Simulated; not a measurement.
# Zn3Sb, PBE: a self-consistent calculation at fixed positions

Program: an electronic-structure code (development build), plane waves with its own PAW datasets. The cell is a known structure type with other elements put in, then strained and with its atoms displaced. It was generated, and needn't be a real material.

## Input

Lengths are in Å, energies in eV and positions fractional. Keys for the starting density, mixing and convergence are left out.

```yaml
crystal:
  lattice:
    - [3.970904, -0.009066, 0.010422]
    - [-0.009066, 4.017861, 0.008096]
    - [0.010422, 0.008096, 4.043598]
  atoms:
    - { symbol: Zn, position: [0.024669, 0.535793, 0.529544] }
    - { symbol: Zn, position: [0.444426, 0.957586, 0.501207] }
    - { symbol: Zn, position: [0.598281, 0.493768, 0.945656] }
    - { symbol: Sb, position: [0.003811, 0.040197, 0.008754] }
kpoints:
  mp_grid: { grid: [5, 5, 5], shift: [0.0, 0.5, 0.0] }
magnetization:
  spin_polarized: false
scf:
  occupations: { method: fermi_dirac }
  lower_state_search: "off"
hamiltonian:
  pseudopotentials: { kind: paw }
  xc: pbe
basis:
  ecutwfc: 420
```

## Result

- Free energy: -16439.9180 eV per cell, -4109.9795 eV per atom (its zero depends on the PAW datasets)
- Energy extrapolated to zero smearing: -16439.8987 eV per cell
- Valence electrons: 51
- k-points at the start of the run: 63
- Spin: not polarised

Electrons near each atom are the smooth valence density's integral over a sphere (radii in Å: Zn 1.40, Sb 1.40). The spheres may overlap, only waves up to 11 Å⁻¹ are summed, and the values aren't ionic charges.

| Atom | Electrons |
|---|---|
| Zn 1 | 11.41 |
| Zn 2 | 11.38 |
| Zn 3 | 11.47 |
| Sb 4 | 13.33 |

Long-wave Fourier components of the smooth valence density, as its integral over the cell times exp(-iG·r), in electrons:

| h k l | d, Å | Re | Im |
|---|---|---|---|
| 0 0 1 | 4.043 | 0.80 | 4.51 |
| 0 1 0 | 4.018 | 0.76 | 1.62 |
| 1 0 0 | 3.971 | 3.41 | 0.53 |
| 0 1 1 | 2.856 | 0.12 | -11.0 |
| 0 1 -1 | 2.844 | 0.86 | -1.78 |
| 1 0 1 | 2.841 | 0.60 | 7.06 |
| 1 -1 0 | 2.831 | -1.58 | -4.34 |
| 1 0 -1 | 2.826 | 3.28 | 9.55 |
| 1 1 0 | 2.818 | 0.75 | -8.46 |
| 1 -1 1 | 2.320 | 27.8 | -1.32 |
| 1 1 1 | 2.319 | 25.3 | -3.67 |
| 1 -1 -1 | 2.318 | 24.5 | -1.61 |
| 1 1 -1 | 2.305 | 23.7 | -4.36 |
| 0 0 2 | 2.022 | 23.2 | 0.98 |

This state isn't known to be the ground state.
